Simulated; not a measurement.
# Ir2Si2Ce, r2SCAN: a self-consistent calculation at fixed positions

Program: an electronic-structure code (development build), plane waves with its own PAW datasets. The cell is a known structure type with other elements put in, at an estimated volume. It was generated, and needn't be a real material.

## Input

Lengths are in Å, energies in eV and positions fractional. Keys for the starting density, mixing and convergence are left out.

```yaml
crystal:
  lattice:
    - [0.0, 4.200025, 0.0]
    - [4.200025, 0.0, 0.0]
    - [2.100012, 2.100012, -4.970903]
  atoms:
    - { symbol: Ir, position: [0.75, 0.25, 0.5] }
    - { symbol: Ir, position: [0.25, 0.75, 0.5] }
    - { symbol: Si, position: [0.39, 0.39, 0.22] }
    - { symbol: Si, position: [0.61, 0.61, 0.78] }
    - { symbol: Ce, position: [0.0, 0.0, 0.0] }
kpoints:
  mp_grid: { grid: [5, 5, 4], shift: [0.5, 0.5, 0.0] }
magnetization:
  spin_polarized: false
scf:
  occupations: { method: fermi_dirac, width: 0.1001 }
  lower_state_search: standard
hamiltonian:
  pseudopotentials: { kind: paw }
  xc: r2scan
basis:
  ecutwfc: 500
```

## Result

- Free energy: -31770.2702 eV per cell, -6354.0540 eV per atom (its zero depends on the PAW datasets)
- Energy extrapolated to zero smearing: -31770.1945 eV per cell
- Valence electrons: 54
- k-points at the start of the run: 33
- Spin: not polarised

Electrons near each atom are the smooth valence density's integral over a sphere (radii in Å: Ir 1.40, Si 1.40, Ce 1.40). The spheres may overlap, only waves up to 11 Å⁻¹ are summed, and the values aren't ionic charges.

| Atom | Electrons |
|---|---|
| Ir 1 | 16.06 |
| Ir 2 | 16.06 |
| Si 3 | 3.87 |
| Si 4 | 3.87 |
| Ce 5 | 9.29 |

Long-wave Fourier components of the smooth valence density, as its integral over the cell times exp(-iG·r), in electrons:

| h k l | d, Å | Re | Im |
|---|---|---|---|
| 0 0 1 | 4.971 | -18.6 | 0.00 |
| 0 1 0 | 3.869 | 3.59 | 0.00 |
| 1 0 0 | 3.869 | 3.59 | 0.00 |
| 0 1 1 | 3.869 | 3.59 | 0.00 |
| 1 0 1 | 3.869 | 3.59 | 0.00 |
| 1 1 1 | 2.970 | -13.3 | 0.00 |
| 1 -1 0 | 2.970 | -13.3 | 0.00 |
| 0 1 -1 | 2.602 | 3.93 | 0.00 |
| 1 0 -1 | 2.602 | 3.93 | 0.00 |
| 0 1 2 | 2.602 | 3.94 | 0.00 |
| 1 0 2 | 2.602 | 3.94 | 0.00 |
| 1 1 0 | 2.550 | 20.0 | 0.00 |
| 1 1 2 | 2.550 | 20.0 | 0.00 |
| 1 -1 1 | 2.550 | 20.0 | 0.00 |

This state isn't known to be the ground state.
